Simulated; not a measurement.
# Pt, r2SCAN: a self-consistent calculation at fixed positions

Program: an electronic-structure code (development build), plane waves with its own PAW datasets. The cell matches entry 1011107 of the Crystallography Open Database, at 0.985 times its volume per atom.

## Input

Lengths are in Å, energies in eV and positions fractional. Keys for the starting density, mixing and convergence are left out.

```yaml
crystal:
  lattice:
    - [0.0, 1.945433, 1.945433]
    - [1.945433, 0.0, 1.945433]
    - [1.945433, 1.945433, 0.0]
  atoms:
    - { symbol: Pt, position: [0.0, 0.0, 0.0] }
kpoints:
  mp_grid: { grid: [8, 8, 8], shift: [0.0, 0.0, 0.0] }
magnetization:
  spin_polarized: false
scf:
  occupations: { method: cold, width: 0.0114 }
  lower_state_search: "off"
hamiltonian:
  pseudopotentials: { kind: paw }
  xc: r2scan
basis:
  ecutwfc: 500
```

## Result

- Free energy: -12536.7490 eV per cell, -12536.7490 eV per atom (its zero depends on the PAW datasets)
- Energy extrapolated to zero smearing: -12536.7490 eV per cell
- Valence electrons: 18
- k-points at the start of the run: 29
- Spin: not polarised

Electrons near each atom are the smooth valence density's integral over a sphere (radii in Å: Pt 1.40). The spheres may overlap, only waves up to 11 Å⁻¹ are summed, and the values aren't ionic charges.

| Atom | Electrons |
|---|---|
| Pt 1 | 17.17 |

Long-wave Fourier components of the smooth valence density, as its integral over the cell times exp(-iG·r), in electrons:

| h k l | d, Å | Re | Im |
|---|---|---|---|
| 0 1 0 | 2.246 | 7.68 | 0.00 |
| 1 0 0 | 2.246 | 7.68 | 0.00 |
| 1 1 1 | 2.246 | 7.68 | 0.00 |
| 0 0 1 | 2.246 | 7.68 | 0.00 |
| 1 1 0 | 1.945 | 6.07 | 0.00 |
| 0 1 1 | 1.945 | 6.07 | 0.00 |
| 1 0 1 | 1.945 | 6.07 | 0.00 |
| 0 1 -1 | 1.376 | 2.55 | 0.00 |
| 1 0 -1 | 1.376 | 2.55 | 0.00 |
| 1 2 1 | 1.376 | 2.55 | 0.00 |
| 1 -1 0 | 1.376 | 2.55 | 0.00 |
| 2 1 1 | 1.376 | 2.55 | 0.00 |
| 1 1 2 | 1.376 | 2.55 | 0.00 |
| 0 2 1 | 1.173 | 1.33 | 0.00 |

This state isn't known to be the ground state.
